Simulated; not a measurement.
# Ni3Se2Pb2, r2SCAN0: a self-consistent calculation at fixed positions

Program: an electronic-structure code (development build), plane waves with its own PAW datasets. The cell is a crystal's, with a point defect. It was generated, and needn't be a real material.

## Input

Lengths are in Å, energies in eV and positions fractional. Keys for the starting density, mixing and convergence are left out.

```yaml
crystal:
  lattice:
    - [2.881456, 4.983265, -0.000449]
    - [-2.877587, 4.981031, 0.002775]
    - [-0.004023, -3.320294, 4.875881]
  atoms:
    - { symbol: Ni, position: [0.953734, 0.05136, 0.470152] }
    - { symbol: Ni, position: [0.518467, 0.961066, 0.479808] }
    - { symbol: Ni, position: [0.971492, 0.544493, 0.533292] }
    - { symbol: Se, position: [0.306414, 0.251823, 0.837839] }
    - { symbol: Pb, position: [0.72767, 0.659703, 0.105938] }
    - { symbol: Se, position: [0.490573, 0.485944, 0.490955] }
    - { symbol: Pb, position: [0.959418, 0.018337, 0.968954] }
kpoints:
  mp_grid: { grid: [2, 2, 2], shift: [0, 0, 0] }
magnetization:
  spin_polarized: false
scf:
  occupations: { method: fermi_dirac }
hamiltonian:
  pseudopotentials: { kind: paw }
  xc: r2scan0
basis:
  ecutwfc: 500
```

## Result

The hybrid ran on the mesh above. Its free energy and density were then corrected to a 4×4×4 mesh, by adding the change that an r2SCAN run showed between the two meshes.

- Free energy: -52316.6616 eV per cell, -7473.8088 eV per atom (its zero depends on the PAW datasets)
- Valence electrons: 114
- k-points at the start of the run: 8
- Spin: not polarised

Electrons near each atom are the smooth valence density's integral over a sphere (radii in Å: Ni 1.38, Se 1.40, Pb 1.40). The spheres may overlap, only waves up to 11 Å⁻¹ are summed, and the values aren't ionic charges.

| Atom | Electrons |
|---|---|
| Ni 1 | 17.53 |
| Ni 2 | 17.62 |
| Ni 3 | 17.64 |
| Se 4 | 15.08 |
| Pb 5 | 12.13 |
| Se 6 | 14.81 |
| Pb 7 | 11.98 |

Long-wave Fourier components of the smooth valence density, as its integral over the cell times exp(-iG·r), in electrons:

| h k l | d, Å | Re | Im |
|---|---|---|---|
| 0 0 1 | 4.877 | -35.1 | 4.61 |
| 1 0 0 | 4.720 | 5.73 | 8.90 |
| 0 1 0 | 4.720 | 6.48 | -3.77 |
| 1 1 -1 | 4.715 | 8.78 | 6.39 |
| 1 0 -1 | 4.122 | -11.8 | -6.39 |
| 1 1 0 | 4.119 | -12.3 | 0.64 |
| 0 1 -1 | 4.117 | -11.5 | -1.36 |
| 0 1 1 | 2.950 | 13.5 | -5.91 |
| 1 0 1 | 2.949 | 15.5 | -3.56 |
| 1 1 -2 | 2.948 | 15.1 | -8.58 |
| 1 -1 0 | 2.880 | 20.1 | 2.31 |
| 2 1 -1 | 2.878 | 21.3 | 5.23 |
| 1 2 -1 | 2.876 | 22.7 | 17.6 |
| 1 0 -2 | 2.525 | -4.96 | 17.8 |

This state isn't known to be the ground state.
